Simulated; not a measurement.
# RhPt3, PBE with spin-orbit coupling: a self-consistent calculation at fixed positions

Program: an electronic-structure code (development build), plane waves with its own PAW datasets. The cell is a known structure type with other elements put in, then strained and with its atoms displaced. It was generated, and needn't be a real material.

## Input

Lengths are in Å, energies in eV and positions fractional. Keys for the starting density, mixing and convergence are left out.

```yaml
crystal:
  lattice:
    - [3.841981, 0.123825, 0.095836]
    - [0.123825, 3.658674, 0.004256]
    - [0.095836, 0.004256, 3.740579]
  atoms:
    - { symbol: Rh, position: [0.05631, 0.016865, 0.071117], spin: 1, spin_axis: [0.02561, 0.00114, 0.99967] }
    - { symbol: Pt, position: [0.026031, 0.544307, 0.515258] }
    - { symbol: Pt, position: [0.46794, 0.011521, 0.442565] }
    - { symbol: Pt, position: [0.420268, 0.541177, 0.980253] }
kpoints:
  mp_grid: { grid: [5, 5, 5], shift: [0.5, 0.0, 0.0] }
magnetization:
  noncollinear: true
  spin_orbit: true
scf:
  occupations: { method: fermi_dirac }
hamiltonian:
  pseudopotentials: { kind: paw_fr }
  xc: pbe
basis:
  ecutwfc: 420
```

## Result

- Free energy: -44071.0944 eV per cell, -11017.7736 eV per atom (its zero depends on the PAW datasets)
- Energy extrapolated to zero smearing: -44071.0203 eV per cell
- Valence electrons: 71
- k-points at the start of the run: 125
- Spin: spinor wavefunctions, with every site's spin moment under 0.01 μB

Electrons near each atom are the smooth valence density's integral over a sphere (radii in Å: Rh 1.40, Pt 1.40). The spheres may overlap, only waves up to 11 Å⁻¹ are summed, and the values aren't ionic charges.

| Atom | Electrons |
|---|---|
| Rh 1 | 17.57 |
| Pt 2 | 17.77 |
| Pt 3 | 17.88 |
| Pt 4 | 17.97 |

Long-wave Fourier components of the smooth valence density, as its integral over the cell times exp(-iG·r), in electrons:

| h k l | d, Å | Re | Im |
|---|---|---|---|
| 1 0 0 | 3.832 | 0.55 | -15.4 |
| 0 0 1 | 3.737 | -0.80 | -7.11 |
| 0 1 0 | 3.653 | 0.47 | 4.50 |
| 1 0 1 | 2.745 | -2.38 | -5.08 |
| 1 1 0 | 2.736 | -0.30 | 0.93 |
| 0 1 -1 | 2.612 | 0.88 | 8.92 |
| 0 1 1 | 2.612 | -1.54 | -9.78 |
| 1 0 -1 | 2.610 | 0.56 | -3.43 |
| 1 -1 0 | 2.561 | -2.37 | 0.49 |
| 1 1 1 | 2.246 | 25.3 | -3.76 |
| 1 1 -1 | 2.171 | 28.6 | -3.38 |
| 1 -1 1 | 2.147 | 23.1 | 5.16 |
| 1 -1 -1 | 2.080 | 25.8 | 6.27 |
| 2 0 0 | 1.916 | 18.8 | 1.29 |

This state isn't known to be the ground state.
